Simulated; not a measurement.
# K2Fe4S6, r2SCAN: a self-consistent calculation at fixed positions

Program: an electronic-structure code (development build), plane waves with its own PAW datasets. The cell is a slab in vacuum. It was generated, and needn't be a real material.

## Input

Lengths are in Å, energies in eV and positions fractional. Keys for the starting density, mixing and convergence are left out.

```yaml
crystal:
  lattice:
    - [7.101336, 0.0, 0.0]
    - [1.577639, 8.781121, 0.0]
    - [0.0, 0.0, 20.79957341]
  atoms:
    - { symbol: K, position: [0.276299, 0.567869, 0.52310991] }
    - { symbol: K, position: [0.662144, 0.000527, 0.56009023] }
    - { symbol: Fe, position: [0.878507, 0.199933, 0.40866223] }
    - { symbol: Fe, position: [0.116648, 0.204918, 0.56771759] }
    - { symbol: Fe, position: [0.169369, 0.983409, 0.4811912] }
    - { symbol: Fe, position: [0.835131, 0.405442, 0.50917767] }
    - { symbol: S, position: [0.860703, 0.955936, 0.42086589] }
    - { symbol: S, position: [0.116144, 0.25222, 0.47342903] }
    - { symbol: S, position: [0.823288, 0.621709, 0.53306915] }
    - { symbol: S, position: [0.140204, 0.904096, 0.59133777] }
    - { symbol: S, position: [0.54237, 0.265785, 0.45957088] }
    - { symbol: S, position: [0.412644, 0.907782, 0.43142063] }
kpoints:
  mp_grid: { grid: [3, 2, 1], shift: [0.5, 0.5, 0.0] }
magnetization:
  spin_polarized: false
scf:
  occupations: { method: fermi_dirac }
  lower_state_search: "off"
hamiltonian:
  pseudopotentials: { kind: paw }
  xc: r2scan
efield:
  axis: 3
  dipole_correction: true
basis:
  ecutwfc: 500
```

## Result

- Free energy: -26457.1954 eV per cell, -2204.7663 eV per atom (its zero depends on the PAW datasets)
- Energy extrapolated to zero smearing: -26456.9051 eV per cell
- Valence electrons: 118
- k-points at the start of the run: 3
- Spin: not polarised

Electrons near each atom are the smooth valence density's integral over a sphere (radii in Å: K 1.40, Fe 1.40, S 1.32). The spheres may overlap, only waves up to 11 Å⁻¹ are summed, and the values aren't ionic charges.

| Atom | Electrons |
|---|---|
| K 1 | 7.80 |
| K 2 | 7.81 |
| Fe 3 | 15.43 |
| Fe 4 | 15.56 |
| Fe 5 | 15.77 |
| Fe 6 | 15.73 |
| S 7 | 5.14 |
| S 8 | 5.66 |
| S 9 | 5.38 |
| S 10 | 5.12 |
| S 11 | 5.05 |
| S 12 | 5.25 |

Long-wave Fourier components of the smooth valence density, as its integral over the cell times exp(-iG·r), in electrons:

| h k l | d, Å | Re | Im |
|---|---|---|---|
| 0 0 1 | 20.800 | -109 | -1.89 |
| 0 0 2 | 10.400 | 85.6 | 2.37 |
| 0 1 0 | 8.781 | 22.1 | -32.0 |
| 0 1 1 | 8.090 | -22.8 | 25.1 |
| 0 1 -1 | 8.090 | -14.1 | 33.1 |
| 1 0 0 | 6.989 | 34.5 | -1.01 |
| 0 0 3 | 6.933 | -54.7 | -0.73 |
| 0 1 2 | 6.709 | 15.6 | -13.8 |
| 0 1 -2 | 6.709 | 2.21 | -28.6 |
| 1 0 1 | 6.625 | -23.6 | 1.69 |
| 1 0 -1 | 6.625 | -39.1 | 1.74 |
| 1 1 0 | 6.011 | 14.5 | -35.7 |
| 1 0 2 | 5.801 | 10.9 | -3.90 |
| 1 0 -2 | 5.801 | 35.1 | -3.13 |

This state isn't known to be the ground state.
